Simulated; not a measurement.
# PdCuRh4Ni8, r2SCAN: a self-consistent calculation at fixed positions

Program: an electronic-structure code (development build), plane waves with its own PAW datasets. The cell is a crystal's, with a point defect. It was generated, and needn't be a real material.

## Input

Lengths are in Å, energies in eV and positions fractional. Keys for the starting density, mixing and convergence are left out.

```yaml
crystal:
  lattice:
    - [-3.314461, 3.240566, 4.132054]
    - [3.320601, -3.363529, 4.232969]
    - [3.242739, 3.291807, -4.228169]
  atoms:
    - { symbol: Pd, position: [0.115389, 0.872434, 0.227914] }
    - { symbol: Cu, position: [0.879827, 0.123005, 0.768499] }
    - { symbol: Rh, position: [0.998651, 0.504306, 0.504202] }
    - { symbol: Rh, position: [0.50796, 0.486657, 0.491417] }
    - { symbol: Rh, position: [0.49548, 0.477022, 0.98615] }
    - { symbol: Rh, position: [0.495182, 0.001595, 0.991715] }
    - { symbol: Ni, position: [0.706086, 0.230593, 0.451224] }
    - { symbol: Ni, position: [0.232847, 0.257729, 0.518743] }
    - { symbol: Ni, position: [0.270437, 0.234083, 0.023515] }
    - { symbol: Ni, position: [0.245229, 0.708097, 0.979267] }
    - { symbol: Ni, position: [0.295216, 0.766023, 0.527898] }
    - { symbol: Ni, position: [0.770397, 0.315194, 0.067124] }
    - { symbol: Ni, position: [0.721857, 0.743443, 0.952441] }
    - { symbol: Ni, position: [0.749515, 0.74057, 0.475107] }
kpoints:
  mp_grid: { grid: [4, 4, 4], shift: [0.0, 0.0, 0.5] }
magnetization:
  spin_polarized: false
scf:
  occupations: { method: fermi_dirac }
  lower_state_search: "off"
hamiltonian:
  pseudopotentials: { kind: paw }
  xc: r2scan
basis:
  ecutwfc: 500
```

## Result

- Free energy: -86018.1856 eV per cell, -6144.1561 eV per atom (its zero depends on the PAW datasets)
- Energy extrapolated to zero smearing: -86017.8946 eV per cell
- Valence electrons: 249
- k-points at the start of the run: 32
- Spin: not polarised

Electrons near each atom are the smooth valence density's integral over a sphere (radii in Å: Pd 1.40, Cu 1.40, Rh 1.40, Ni 1.38). The spheres may overlap, only waves up to 11 Å⁻¹ are summed, and the values aren't ionic charges.

| Atom | Electrons |
|---|---|
| Pd 1 | 18.45 |
| Cu 2 | 19.40 |
| Rh 3 | 17.33 |
| Rh 4 | 17.27 |
| Rh 5 | 17.29 |
| Rh 6 | 17.28 |
| Ni 7 | 18.60 |
| Ni 8 | 18.77 |
| Ni 9 | 18.87 |
| Ni 10 | 18.83 |
| Ni 11 | 18.45 |
| Ni 12 | 18.98 |
| Ni 13 | 18.85 |
| Ni 14 | 18.52 |

Long-wave Fourier components of the smooth valence density, as its integral over the cell times exp(-iG·r), in electrons:

| h k l | d, Å | Re | Im |
|---|---|---|---|
| 0 1 -1 | 5.221 | 16.5 | -3.19 |
| 0 1 0 | 5.165 | -13.5 | -3.11 |
| 1 0 -1 | 5.160 | -12.9 | -2.99 |
| 1 0 0 | 5.074 | -14.3 | 1.50 |
| 1 -1 0 | 4.680 | 1.92 | -2.67 |
| 0 0 1 | 4.579 | 2.81 | -1.08 |
| 1 1 -1 | 4.181 | 2.40 | 2.97 |
| 1 -1 -1 | 3.281 | 32.1 | -10.1 |
| 1 -1 1 | 3.264 | -31.4 | 3.33 |
| 0 2 -1 | 3.152 | -23.6 | -3.57 |
| 1 1 -2 | 3.119 | -24.7 | 1.03 |
| 2 0 -1 | 3.085 | 24.7 | 1.52 |
| 1 1 0 | 3.057 | 22.1 | -4.28 |
| 1 -2 1 | 2.805 | -28.5 | -4.17 |

This state isn't known to be the ground state.
